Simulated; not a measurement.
# F8Cs2As2, PBE: a self-consistent calculation at fixed positions

Program: an electronic-structure code (development build), plane waves with its own PAW datasets. The cell is strained, with displaced atoms. It was generated, and needn't be a real material.

## Input

Lengths are in Å, energies in eV and positions fractional. Keys for the starting density, mixing and convergence are left out.

```yaml
crystal:
  lattice:
    - [6.416034, 0.034943, 0.172632]
    - [0.025809, 4.943564, 0.006063]
    - [-2.87729, -0.00699, 7.922136]
  atoms:
    - { symbol: F, position: [0.549403, 0.953072, 0.699683] }
    - { symbol: F, position: [0.448822, 0.459275, 0.291401] }
    - { symbol: Cs, position: [0.106464, 0.797258, 0.783454] }
    - { symbol: Cs, position: [0.903267, 0.2905, 0.209888] }
    - { symbol: F, position: [0.50079, 0.357607, 0.872422] }
    - { symbol: F, position: [0.502394, 0.842672, 0.121299] }
    - { symbol: As, position: [0.544035, 0.288531, 0.68877] }
    - { symbol: As, position: [0.450342, 0.808485, 0.307259] }
    - { symbol: F, position: [0.827529, 0.313908, 0.839442] }
    - { symbol: F, position: [0.152936, 0.813012, 0.159175] }
    - { symbol: F, position: [0.237566, 0.277886, 0.581626] }
    - { symbol: F, position: [0.768199, 0.782834, 0.418032] }
kpoints:
  mp_grid: { grid: [3, 4, 3], shift: [0.0, 0.0, 0.5] }
magnetization:
  spin_polarized: false
scf:
  occupations: { method: fermi_dirac }
  lower_state_search: "off"
hamiltonian:
  pseudopotentials: { kind: paw }
  xc: pbe
basis:
  ecutwfc: 420
```

## Result

- Free energy: -27526.7829 eV per cell, -2293.8986 eV per atom (its zero depends on the PAW datasets)
- Energy extrapolated to zero smearing: -27526.7829 eV per cell
- Valence electrons: 104
- k-points at the start of the run: 19
- Spin: not polarised

Electrons near each atom are the smooth valence density's integral over a sphere (radii in Å: F 0.96, Cs 1.40, As 1.40). The spheres may overlap, only waves up to 11 Å⁻¹ are summed, and the values aren't ionic charges.

| Atom | Electrons |
|---|---|
| F 1 | 6.82 |
| F 2 | 6.77 |
| Cs 3 | 6.69 |
| Cs 4 | 6.69 |
| F 5 | 6.81 |
| F 6 | 6.78 |
| As 7 | 15.97 |
| As 8 | 15.35 |
| F 9 | 6.75 |
| F 10 | 6.72 |
| F 11 | 6.72 |
| F 12 | 6.69 |

Long-wave Fourier components of the smooth valence density, as its integral over the cell times exp(-iG·r), in electrons:

| h k l | d, Å | Re | Im |
|---|---|---|---|
| 0 0 1 | 7.997 | -5.47 | 0.04 |
| 1 0 0 | 6.089 | -32.0 | -0.26 |
| 1 0 -1 | 5.809 | 14.7 | 1.35 |
| 0 1 0 | 4.943 | 1.26 | 0.00 |
| 1 0 1 | 4.242 | -0.01 | -0.61 |
| 0 1 1 | 4.209 | 29.9 | -2.44 |
| 0 1 -1 | 4.201 | -32.1 | 3.55 |
| 0 0 2 | 3.998 | -33.9 | -1.39 |
| 1 0 -2 | 3.966 | 27.5 | 0.32 |
| 1 1 0 | 3.858 | 7.60 | -1.02 |
| 1 -1 0 | 3.818 | -8.13 | -2.21 |
| 1 1 -1 | 3.781 | 39.2 | -5.86 |
| 1 -1 -1 | 3.749 | -37.4 | -3.85 |
| 1 1 1 | 3.233 | -6.45 | -4.97 |

This state isn't known to be the ground state.
